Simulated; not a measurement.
# WOCl4, LDA +U with spin-orbit coupling: a self-consistent calculation at fixed positions

Program: an electronic-structure code (development build), plane waves with its own PAW datasets. The cell is strained, with displaced atoms. It was generated, and needn't be a real material.

## Input

Lengths are in Å, energies in eV and positions fractional. Keys for the starting density, mixing and convergence are left out.

```yaml
crystal:
  lattice:
    - [-0.005747, 0.007969, 3.986316]
    - [4.253894, -4.258836, 1.978601]
    - [4.233526, 4.232722, -1.9908]
  atoms:
    - { symbol: W, position: [0.992009, 0.995935, 0.995445], spin: 1, spin_axis: [0.67104, 0.67092, -0.31556] }
    - { symbol: O, position: [0.542703, 0.996722, 0.005041] }
    - { symbol: Cl, position: [0.332276, 0.808679, 0.323554] }
    - { symbol: Cl, position: [0.143973, 0.677216, 0.80697] }
    - { symbol: Cl, position: [0.812103, 0.197639, 0.671906] }
    - { symbol: Cl, position: [0.010523, 0.327892, 0.196129] }
kpoints:
  mp_grid: { grid: [5, 3, 3], shift: [0.0, 0.5, 0.0] }
magnetization:
  noncollinear: true
  spin_orbit: true
scf:
  occupations: { method: fermi_dirac }
hamiltonian:
  pseudopotentials: { kind: paw_fr }
  xc: lda
  hubbard:
    projectors: all-electron-ortho-atomic
    sites: [{ species: W, l: d, u_eff: 3.18 }]
basis:
  ecutwfc: 420
```

## Result

- Free energy: -14885.4124 eV per cell, -2480.9021 eV per atom (its zero depends on the PAW datasets)
- Energy extrapolated to zero smearing: -14885.4123 eV per cell
- Valence electrons: 48
- k-points at the start of the run: 45
- Spin: spinor wavefunctions, with every site's spin moment under 0.01 μB

Electrons near each atom are the smooth valence density's integral over a sphere (radii in Å: W 1.40, O 0.95, Cl 1.28). The spheres may overlap, only waves up to 11 Å⁻¹ are summed, and the values aren't ionic charges.

| Atom | Electrons |
|---|---|
| W 1 | 12.80 |
| O 2 | 5.69 |
| Cl 3 | 6.19 |
| Cl 4 | 6.21 |
| Cl 5 | 6.18 |
| Cl 6 | 6.16 |

Eigenvalues of the Hubbard occupation matrices (spin and orbital together):

- W 1 5d: 0.36 0.36 0.38 0.38 0.39 0.39 0.42 0.42 0.48 0.48

Long-wave Fourier components of the smooth valence density, as the integral over the cell of the density times exp(-iG·r), in electrons:

| h k l | d, Å | Re | Im |
|---|---|---|---|
| 0 1 0 | 6.024 | 15.6 | 0.38 |
| 0 0 1 | 5.987 | 15.6 | -0.01 |
| 0 1 -1 | 4.250 | 11.5 | 0.51 |
| 0 1 1 | 4.244 | 11.5 | 0.69 |
| 1 0 0 | 3.615 | 10.3 | -1.68 |
| 1 0 -1 | 3.612 | 10.3 | -1.92 |
| 1 1 0 | 3.604 | 10.4 | -1.52 |
| 1 1 -1 | 3.603 | 10.2 | -2.01 |
| 0 2 0 | 3.012 | 2.04 | 0.92 |
| 0 0 2 | 2.994 | 2.07 | 0.12 |
| 1 -1 0 | 2.761 | -6.93 | 5.87 |
| 1 -1 -1 | 2.759 | 1.48 | 1.58 |
| 1 0 1 | 2.750 | 1.38 | 2.03 |
| 1 2 -1 | 2.747 | -6.66 | 6.30 |

This state isn't known to be the ground state.
